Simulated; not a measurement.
# Hg2Br2S2W3Al6, RPBE: a self-consistent calculation at fixed positions

Program: an electronic-structure code (development build), plane waves with its own PAW datasets. The cell is a stack of two films. It was generated, and needn't be a real material.

## Input

Lengths are in Å, energies in eV and positions fractional. Keys for the starting density, mixing and convergence are left out.

```yaml
crystal:
  lattice:
    - [6.301562, 0.001979, 0.000837]
    - [0.001389, 4.424978, -0.002588]
    - [0.001723, -0.007589, 12.974379]
  atoms:
    - { symbol: Hg, position: [0.51352, 0.296052, 0.558981] }
    - { symbol: Hg, position: [0.411644, 0.804151, 0.301588] }
    - { symbol: Br, position: [0.174598, 0.26515, 0.44175] }
    - { symbol: Br, position: [0.705828, 0.827174, 0.416635] }
    - { symbol: S, position: [0.815803, 0.337269, 0.059195] }
    - { symbol: S, position: [0.100645, 0.822633, 0.221144] }
    - { symbol: W, position: [0.764304, 0.728189, 0.771862] }
    - { symbol: W, position: [0.433207, 0.191901, 0.774442] }
    - { symbol: W, position: [0.121419, 0.438656, 0.942117] }
    - { symbol: Al, position: [0.779907, 0.19273, 0.659695] }
    - { symbol: Al, position: [0.439341, 0.738543, 0.893603] }
    - { symbol: Al, position: [0.105809, 0.949718, 0.838229] }
    - { symbol: Al, position: [0.801909, 0.182664, 0.895316] }
    - { symbol: Al, position: [0.454075, 0.69708, 0.66203] }
    - { symbol: Al, position: [0.151313, 0.438251, 0.723856] }
kpoints:
  mp_grid: { grid: [3, 4, 2], shift: [0.0, 0.5, 0.5] }
magnetization:
  spin_polarized: false
scf:
  occupations: { method: fermi_dirac }
  lower_state_search: "off"
hamiltonian:
  pseudopotentials: { kind: paw }
  xc: rpbe
basis:
  ecutwfc: 420
```

## Result

- Free energy: -69471.0653 eV per cell, -4631.4044 eV per atom (its zero depends on the PAW datasets)
- Energy extrapolated to zero smearing: -69470.8816 eV per cell
- Valence electrons: 126
- k-points at the start of the run: 12
- Spin: not polarised

Electrons near each atom are the smooth valence density's integral over a sphere (radii in Å: Hg 1.40, Br 1.40, S 1.32, W 1.40, Al 1.40). The spheres may overlap, only waves up to 11 Å⁻¹ are summed, and the values aren't ionic charges.

| Atom | Electrons |
|---|---|
| Hg 1 | 18.95 |
| Hg 2 | 18.75 |
| Br 3 | 6.05 |
| Br 4 | 6.13 |
| S 5 | 5.27 |
| S 6 | 5.21 |
| W 7 | 12.66 |
| W 8 | 12.85 |
| W 9 | 12.42 |
| Al 10 | 2.69 |
| Al 11 | 2.48 |
| Al 12 | 2.95 |
| Al 13 | 2.72 |
| Al 14 | 2.80 |
| Al 15 | 2.76 |

Long-wave Fourier components of the smooth valence density, as its integral over the cell times exp(-iG·r), in electrons:

| h k l | d, Å | Re | Im |
|---|---|---|---|
| 0 0 1 | 12.974 | -11.0 | 19.7 |
| 0 0 2 | 6.487 | -13.1 | 18.9 |
| 1 0 0 | 6.302 | -26.6 | -7.41 |
| 1 0 1 | 5.669 | 16.2 | -4.73 |
| 1 0 -1 | 5.668 | 41.4 | 1.52 |
| 1 0 2 | 4.521 | 21.3 | 6.12 |
| 1 0 -2 | 4.519 | 0.34 | -1.66 |
| 0 1 0 | 4.425 | -4.42 | -3.79 |
| 0 0 3 | 4.325 | 0.20 | 6.14 |
| 0 1 -1 | 4.190 | -29.9 | 13.4 |
| 0 1 1 | 4.187 | 15.1 | -5.01 |
| 0 1 -2 | 3.658 | 0.32 | -34.1 |
| 0 1 2 | 3.654 | -33.2 | -25.7 |
| 1 1 0 | 3.622 | -14.3 | 5.35 |

This state isn't known to be the ground state.
